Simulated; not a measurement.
# Os2Sb2Ba, LDA with spin-orbit coupling: a self-consistent calculation at fixed positions

Program: an electronic-structure code (development build), plane waves with its own PAW datasets. The cell is a known structure type with other elements put in, at an estimated volume. It was generated, and needn't be a real material.

## Input

Lengths are in Å, energies in eV and positions fractional. Keys for the starting density, mixing and convergence are left out.

```yaml
crystal:
  lattice:
    - [2.38072, 4.123526, 0.0]
    - [-2.38072, 4.123526, 0.0]
    - [0.0, 0.0, 8.085463]
  atoms:
    - { symbol: Os, position: [0.3333, 0.3334, 0.6247] }
    - { symbol: Os, position: [0.6667, 0.6666, 0.3753] }
    - { symbol: Sb, position: [0.3333, 0.3334, 0.268] }
    - { symbol: Sb, position: [0.6667, 0.6666, 0.732] }
    - { symbol: Ba, position: [0.0, 0.0, 0.0] }
kpoints:
  mp_grid: { grid: [5, 5, 3], shift: [0.0, 0.0, 0.0] }
magnetization:
  noncollinear: true
  spin_orbit: true
scf:
  occupations: { method: fermi_dirac }
hamiltonian:
  pseudopotentials: { kind: paw_fr }
  xc: lda
basis:
  ecutwfc: 420
```

## Result

- Free energy: -40749.6763 eV per cell, -8149.9353 eV per atom (its zero depends on the PAW datasets)
- Energy extrapolated to zero smearing: -40749.5785 eV per cell
- Valence electrons: 72
- k-points at the start of the run: 24
- Spin: spinor wavefunctions, with every site's spin moment under 0.01 μB

Electrons near each atom are the smooth valence density's integral over a sphere (radii in Å: Os 1.40, Sb 1.40, Ba 1.40). The spheres may overlap, only waves up to 11 Å⁻¹ are summed, and the values aren't ionic charges.

| Atom | Electrons |
|---|---|
| Os 1 | 14.36 |
| Os 2 | 14.36 |
| Sb 3 | 13.11 |
| Sb 4 | 13.11 |
| Ba 5 | 7.35 |

Long-wave Fourier components of the smooth valence density, as its integral over the cell times exp(-iG·r), in electrons:

| h k l | d, Å | Re | Im |
|---|---|---|---|
| 0 0 1 | 8.085 | -15.7 | 0.00 |
| 0 1 0 | 4.123 | -17.3 | 0.00 |
| 1 1 0 | 4.123 | -17.3 | 0.00 |
| 1 0 0 | 4.123 | -17.3 | 0.00 |
| 0 0 2 | 4.043 | -16.0 | 0.00 |
| 0 1 1 | 3.673 | 8.93 | 0.00 |
| 0 1 -1 | 3.673 | 17.8 | 0.00 |
| 1 0 1 | 3.673 | 8.92 | 0.00 |
| 1 0 -1 | 3.673 | 17.8 | 0.00 |
| 1 1 1 | 3.673 | 17.8 | 0.00 |
| 1 1 -1 | 3.673 | 8.92 | 0.00 |
| 0 1 2 | 2.887 | -0.09 | 0.00 |
| 0 1 -2 | 2.887 | 23.2 | 0.00 |
| 1 0 2 | 2.887 | -0.11 | 0.00 |

This state isn't known to be the ground state.
